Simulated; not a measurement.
# Ga2Na2P4K4, r2SCAN: a self-consistent calculation at fixed positions

Program: an electronic-structure code (development build), plane waves with its own PAW datasets. The cell matches entry 8104512 of the Crystallography Open Database, at 0.989 times its volume per atom.

## Input

Lengths are in Å, energies in eV and positions fractional. Keys for the starting density, mixing and convergence are left out.

```yaml
crystal:
  lattice:
    - [0.0, 0.0, 6.377543]
    - [6.588766, 0.0, 0.0]
    - [3.294383, 7.21845, -3.188771]
  atoms:
    - { symbol: Ga, position: [0.75, 0.5, 0.0] }
    - { symbol: Ga, position: [0.25, 0.5, 0.0] }
    - { symbol: Na, position: [0.25, 0.0, 0.0] }
    - { symbol: Na, position: [0.75, 0.0, 0.0] }
    - { symbol: P, position: [0.59198, 0.60648, 0.18396] }
    - { symbol: P, position: [0.40802, 0.39352, 0.81604] }
    - { symbol: P, position: [0.90802, 0.79044, 0.81604] }
    - { symbol: P, position: [0.09198, 0.20956, 0.18396] }
    - { symbol: K, position: [0.82476, 0.41737, 0.64952] }
    - { symbol: K, position: [0.17524, 0.58263, 0.35048] }
    - { symbol: K, position: [0.67524, 0.06689, 0.35048] }
    - { symbol: K, position: [0.32476, 0.93311, 0.64952] }
kpoints:
  mp_grid: { grid: [3, 3, 3], shift: [0.0, 0.0, 0.0] }
magnetization:
  spin_polarized: false
scf:
  occupations: { method: fermi_dirac }
  lower_state_search: "off"
hamiltonian:
  pseudopotentials: { kind: paw }
  xc: r2scan
basis:
  ecutwfc: 500
```

## Result

- Free energy: -19771.5666 eV per cell, -1647.6306 eV per atom (its zero depends on the PAW datasets)
- Energy extrapolated to zero smearing: -19771.5666 eV per cell
- Valence electrons: 100
- k-points at the start of the run: 8
- Spin: not polarised

Electrons near each atom are the smooth valence density's integral over a sphere (radii in Å: Ga 1.40, Na 1.40, P 1.39, K 1.40). The spheres may overlap, only waves up to 11 Å⁻¹ are summed, and the values aren't ionic charges.

| Atom | Electrons |
|---|---|
| Ga 1 | 12.12 |
| Ga 2 | 12.12 |
| Na 3 | 8.36 |
| Na 4 | 8.36 |
| P 5 | 4.50 |
| P 6 | 4.50 |
| P 7 | 4.50 |
| P 8 | 4.50 |
| K 9 | 7.84 |
| K 10 | 7.84 |
| K 11 | 7.84 |
| K 12 | 7.84 |

Long-wave Fourier components of the smooth valence density, as its integral over the cell times exp(-iG·r), in electrons:

| h k l | d, Å | Re | Im |
|---|---|---|---|
| 0 0 1 | 7.218 | 29.3 | 0.00 |
| 0 1 0 | 5.994 | -10.7 | 0.00 |
| 0 1 1 | 5.994 | -10.7 | 0.00 |
| 0 1 2 | 3.886 | -6.08 | 0.00 |
| 0 1 -1 | 3.886 | -6.08 | 0.00 |
| 1 1 1 | 3.869 | 9.53 | 0.00 |
| 1 -1 0 | 3.869 | -9.53 | 0.00 |
| 1 -1 -2 | 3.869 | 9.53 | 0.00 |
| 1 1 -1 | 3.869 | -9.53 | 0.00 |
| 0 0 2 | 3.609 | 19.8 | 0.00 |
| 0 2 1 | 3.294 | 3.98 | 0.00 |
| 2 0 -1 | 3.189 | -2.39 | 0.00 |
| 0 2 0 | 2.997 | 40.9 | 0.00 |
| 0 2 2 | 2.997 | 40.9 | 0.00 |

This state isn't known to be the ground state.
